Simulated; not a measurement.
# ErAs, PBE: a self-consistent calculation at fixed positions

Program: an electronic-structure code (development build), plane waves with its own PAW datasets. The cell is a known structure type with other elements put in, at an estimated volume. It was generated, and needn't be a real material.

## Input

Lengths are in Å, energies in eV and positions fractional. Keys for the starting density, mixing and convergence are left out.

```yaml
crystal:
  lattice:
    - [0.0, 2.951995, 2.951995]
    - [2.951995, 0.0, 2.951995]
    - [2.951995, 2.951995, 0.0]
  atoms:
    - { symbol: Er, position: [0.5, 0.5, 0.5] }
    - { symbol: As, position: [0.0, 0.0, 0.0] }
kpoints:
  mp_grid: { grid: [5, 5, 5], shift: [0.0, 0.0, 0.0] }
magnetization:
  spin_polarized: false
scf:
  occupations: { method: fermi_dirac, width: 0.0113 }
  lower_state_search: "off"
hamiltonian:
  pseudopotentials: { kind: paw }
  xc: pbe
basis:
  ecutwfc: 420
```

## Result

- Free energy: -16944.3852 eV per cell, -8472.1926 eV per atom (its zero depends on the PAW datasets)
- Energy extrapolated to zero smearing: -16944.3784 eV per cell
- Valence electrons: 37
- k-points at the start of the run: 10
- Spin: not polarised

Electrons near each atom are the smooth valence density's integral over a sphere (radii in Å: Er 1.40, As 1.40). The spheres may overlap, only waves up to 11 Å⁻¹ are summed, and the values aren't ionic charges.

| Atom | Electrons |
|---|---|
| Er 1 | 19.95 |
| As 2 | 14.13 |

Long-wave Fourier components of the smooth valence density, as its integral over the cell times exp(-iG·r), in electrons:

| h k l | d, Å | Re | Im |
|---|---|---|---|
| 0 0 1 | 3.409 | -4.71 | 0.00 |
| 0 1 0 | 3.409 | -4.71 | 0.00 |
| 1 0 0 | 3.409 | -4.71 | 0.00 |
| 1 1 1 | 3.409 | -4.71 | 0.00 |
| 0 1 1 | 2.952 | 24.3 | 0.00 |
| 1 0 1 | 2.952 | 24.3 | 0.00 |
| 1 1 0 | 2.952 | 24.3 | 0.00 |
| 0 1 -1 | 2.087 | 18.2 | 0.00 |
| 1 0 -1 | 2.087 | 18.2 | 0.00 |
| 1 1 2 | 2.087 | 18.2 | 0.00 |
| 1 2 1 | 2.087 | 18.2 | 0.00 |
| 1 -1 0 | 2.087 | 18.2 | 0.00 |
| 2 1 1 | 2.087 | 18.2 | 0.00 |
| 0 1 2 | 1.780 | -2.63 | 0.00 |

This state isn't known to be the ground state.
